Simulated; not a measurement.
# O8Ba4Ti2, PBE +U: a self-consistent calculation at fixed positions

Program: an electronic-structure code (development build), plane waves with its own PAW datasets. The cell is a known structure type with other elements put in, at an estimated volume. It was generated, and needn't be a real material.

## Input

Lengths are in Å, energies in eV and positions fractional. Keys for the starting density, mixing and convergence are left out.

```yaml
crystal:
  lattice:
    - [2.06714922, 6.20144865, -6.68007196]
    - [4.13429943, 0.0, 0.0]
    - [-2.06714922, 2.06715021, 6.68007196]
  atoms:
    - { symbol: O, position: [0.414, 0.172, 0.758] }
    - { symbol: O, position: [0.914, 0.172, 0.258] }
    - { symbol: O, position: [0.086, 0.828, 0.742] }
    - { symbol: O, position: [0.586, 0.828, 0.242] }
    - { symbol: Ba, position: [0.3238, 0.3524, 0.0286] }
    - { symbol: Ba, position: [0.8238, 0.3524, 0.5286] }
    - { symbol: Ba, position: [0.1762, 0.6476, 0.4714] }
    - { symbol: Ba, position: [0.6762, 0.6476, 0.9714] }
    - { symbol: Ti, position: [0.0, 0.0, 0.0] }
    - { symbol: Ti, position: [0.5, 0.0, 0.5] }
    - { symbol: O, position: [0.25, 0.0, 0.25] }
    - { symbol: O, position: [0.75, 0.0, 0.75] }
    - { symbol: O, position: [0.0, 0.5, 0.0] }
    - { symbol: O, position: [0.5, 0.5, 0.5] }
kpoints:
  mp_grid: { grid: [3, 5, 3], shift: [0.5, 0.5, 0.5] }
magnetization:
  spin_polarized: false
scf:
  occupations: { method: fermi_dirac }
hamiltonian:
  pseudopotentials: { kind: paw }
  xc: pbe
  hubbard:
    projectors: atomic
    sites:
      - { species: Ti, l: d, u_eff: 5.36 }
      - { species: O, l: p, u_eff: 3.38 }
basis:
  ecutwfc: 420
```

## Result

- Free energy: -33339.2805 eV per cell, -2381.3772 eV per atom (its zero depends on the PAW datasets)
- Energy extrapolated to zero smearing: -33339.2805 eV per cell
- Valence electrons: 112
- k-points at the start of the run: 23
- Spin: not polarised

Electrons near each atom are the smooth valence density's integral over a sphere (radii in Å: O 0.95, Ba 1.40, Ti 1.40). The spheres may overlap, only waves up to 11 Å⁻¹ are summed, and the values aren't ionic charges.

| Atom | Electrons |
|---|---|
| O 1 | 5.62 |
| O 2 | 5.62 |
| O 3 | 5.62 |
| O 4 | 5.62 |
| Ba 5 | 7.43 |
| Ba 6 | 7.43 |
| Ba 7 | 7.43 |
| Ba 8 | 7.43 |
| Ti 9 | 10.82 |
| Ti 10 | 10.82 |
| O 11 | 5.71 |
| O 12 | 5.71 |
| O 13 | 5.71 |
| O 14 | 5.71 |

Eigenvalues of the Hubbard occupation matrices (for one spin):

- O 1 2p: 0.89 0.94 0.94
- O 2 2p: 0.89 0.94 0.94
- O 3 2p: 0.89 0.94 0.94
- O 4 2p: 0.89 0.94 0.94
- Ti 9 3d: 0.19 0.19 0.23 0.46 0.49
- Ti 10 3d: 0.19 0.19 0.23 0.46 0.49
- O 11 2p: 0.90 0.94 0.94
- O 12 2p: 0.90 0.94 0.94
- O 13 2p: 0.90 0.94 0.94
- O 14 2p: 0.90 0.94 0.94

Long-wave Fourier components of the smooth valence density, as the integral over the cell of the density times exp(-iG·r), in electrons:

| h k l | d, Å | Re | Im |
|---|---|---|---|
| 1 0 -1 | 6.680 | 22.2 | 0.00 |
| 1 0 1 | 3.950 | 14.2 | 0.00 |
| 0 1 0 | 3.950 | 14.2 | 0.00 |
| 1 1 -1 | 3.950 | 14.2 | 0.00 |
| 2 0 0 | 3.950 | 14.2 | 0.00 |
| 2 0 -2 | 3.340 | 13.0 | 0.00 |
| 0 0 2 | 3.030 | 8.80 | 0.00 |
| 1 -1 -1 | 3.030 | 8.80 | 0.00 |
| 2 1 -2 | 3.030 | 8.80 | 0.00 |
| 3 0 -1 | 3.030 | 8.80 | 0.00 |
| 1 -1 1 | 2.923 | 27.1 | 0.00 |
| 2 1 0 | 2.923 | 27.1 | 0.00 |
| 0 1 -2 | 2.678 | -16.5 | 0.00 |
| 1 1 1 | 2.678 | -16.5 | 0.00 |

This state isn't known to be the ground state.
